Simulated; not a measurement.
# Mg3Tl3Dy3, r2SCAN: a self-consistent calculation at fixed positions

Program: an electronic-structure code (development build), plane waves with its own PAW datasets. The cell is a known structure type with other elements put in, at an estimated volume. It was generated, and needn't be a real material.

## Input

Lengths are in Å, energies in eV and positions fractional. Keys for the starting density, mixing and convergence are left out.

```yaml
crystal:
  lattice:
    - [3.81968887, 6.61589281, 0.0]
    - [-3.81968887, 6.61589281, 0.0]
    - [0.0, 0.0, 4.67530725]
  atoms:
    - { symbol: Mg, position: [0.7561, 0.2439, 0.5] }
    - { symbol: Mg, position: [0.2439, 0.0, 0.5] }
    - { symbol: Mg, position: [0.0, 0.7561, 0.5] }
    - { symbol: Tl, position: [0.0, 0.0, 0.0] }
    - { symbol: Tl, position: [0.6667, 0.6666, 0.5] }
    - { symbol: Tl, position: [0.3333, 0.3334, 0.5] }
    - { symbol: Dy, position: [0.42431, 0.57569, 0.0] }
    - { symbol: Dy, position: [0.57569, 0.0, 0.0] }
    - { symbol: Dy, position: [0.0, 0.42431, 0.0] }
kpoints:
  mp_grid: { grid: [3, 3, 4], shift: [0.0, 0.0, 0.0] }
magnetization:
  spin_polarized: false
scf:
  occupations: { method: gaussian, width: 0.1678 }
hamiltonian:
  pseudopotentials: { kind: paw }
  xc: r2scan
basis:
  ecutwfc: 500
```

## Result

- Free energy: -71998.8975 eV per cell, -7999.8775 eV per atom (its zero depends on the PAW datasets)
- Energy extrapolated to zero smearing: -71998.5978 eV per cell
- Valence electrons: 129
- k-points at the start of the run: 19 (the crystal's symmetry wasn't imposed)
- Spin: not polarised

Electrons near each atom are the smooth valence density's integral over a sphere (radii in Å: Mg 1.40, Tl 1.40, Dy 1.40). The spheres may overlap, only waves up to 11 Å⁻¹ are summed, and the values aren't ionic charges.

| Atom | Electrons |
|---|---|
| Mg 1 | 8.90 |
| Mg 2 | 8.90 |
| Mg 3 | 8.90 |
| Tl 4 | 11.49 |
| Tl 5 | 11.51 |
| Tl 6 | 11.51 |
| Dy 7 | 17.75 |
| Dy 8 | 17.75 |
| Dy 9 | 17.75 |

Long-wave Fourier components of the smooth valence density, as its integral over the cell times exp(-iG·r), in electrons:

| h k l | d, Å | Re | Im |
|---|---|---|---|
| 0 1 0 | 6.616 | -4.08 | 0.00 |
| 1 0 0 | 6.616 | -4.06 | 0.00 |
| 1 1 0 | 6.616 | -4.06 | 0.00 |
| 0 0 1 | 4.675 | 13.0 | 0.01 |
| 1 -1 0 | 3.820 | 1.49 | 10.2 |
| 1 2 0 | 3.820 | 1.49 | 10.2 |
| 2 1 0 | 3.820 | 1.49 | -10.2 |
| 0 1 1 | 3.818 | -2.37 | 0.00 |
| 0 1 -1 | 3.818 | -2.37 | 0.00 |
| 1 0 1 | 3.818 | -2.38 | 0.00 |
| 1 0 -1 | 3.818 | -2.38 | 0.00 |
| 1 1 1 | 3.818 | -2.38 | 0.00 |
| 1 1 -1 | 3.818 | -2.38 | 0.00 |
| 0 2 0 | 3.308 | 21.7 | 0.00 |

This state isn't known to be the ground state.
